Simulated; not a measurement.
# Se4Mn2, PBE: a self-consistent calculation at fixed positions

Program: an electronic-structure code (development build), plane waves with its own PAW datasets. The cell is a known structure type with other elements put in, then strained and with its atoms displaced. It was generated, and needn't be a real material.

## Input

Lengths are in Å, energies in eV and positions fractional. Keys for the starting density, mixing and convergence are left out.

```yaml
crystal:
  lattice:
    - [3.881491, -0.039522, -0.025584]
    - [-0.039522, 3.851191, -0.001325]
    - [-0.052275, -0.002707, 7.943891]
  atoms:
    - { symbol: Se, position: [0.991073, 0.017184, 0.989809] }
    - { symbol: Se, position: [0.438692, 0.453751, 0.025663] }
    - { symbol: Se, position: [0.569974, 0.020291, 0.605074] }
    - { symbol: Se, position: [0.969059, 0.45987, 0.385078] }
    - { symbol: Mn, position: [0.518911, 0.945707, 0.25086] }
    - { symbol: Mn, position: [0.011688, 0.456363, 0.757244] }
kpoints:
  mp_grid: { grid: [5, 5, 3], shift: [0.0, 0.0, 0.0] }
magnetization:
  spin_polarized: false
scf:
  occupations: { method: fermi_dirac }
  lower_state_search: "off"
hamiltonian:
  pseudopotentials: { kind: paw }
  xc: pbe
basis:
  ecutwfc: 420
```

## Result

- Free energy: -29670.2464 eV per cell, -4945.0411 eV per atom (its zero depends on the PAW datasets)
- Energy extrapolated to zero smearing: -29670.0363 eV per cell
- Valence electrons: 94
- k-points at the start of the run: 38
- Spin: not polarised

Electrons near each atom are the smooth valence density's integral over a sphere (radii in Å: Se 1.40, Mn 1.40). The spheres may overlap, only waves up to 11 Å⁻¹ are summed, and the values aren't ionic charges.

| Atom | Electrons |
|---|---|
| Se 1 | 15.05 |
| Se 2 | 15.06 |
| Se 3 | 14.78 |
| Se 4 | 14.78 |
| Mn 5 | 14.08 |
| Mn 6 | 14.09 |

Long-wave Fourier components of the smooth valence density, as its integral over the cell times exp(-iG·r), in electrons:

| h k l | d, Å | Re | Im |
|---|---|---|---|
| 0 0 1 | 7.943 | 7.14 | -2.17 |
| 0 0 2 | 3.972 | 5.17 | -0.86 |
| 1 0 0 | 3.881 | 1.88 | 4.31 |
| 0 1 0 | 3.851 | 0.51 | -8.80 |
| 1 0 -1 | 3.505 | 1.45 | -20.1 |
| 1 0 1 | 3.469 | 1.12 | 1.25 |
| 0 1 -1 | 3.466 | -6.04 | 2.71 |
| 0 1 1 | 3.464 | 4.69 | -5.43 |
| 1 0 -2 | 2.794 | -0.94 | -26.6 |
| 0 1 -2 | 2.766 | 1.46 | 11.0 |
| 0 1 2 | 2.763 | 2.92 | -21.2 |
| 1 -1 0 | 2.762 | -17.6 | 14.1 |
| 1 0 2 | 2.757 | 1.15 | 21.8 |
| 1 1 0 | 2.706 | -18.5 | 2.75 |

This state isn't known to be the ground state.
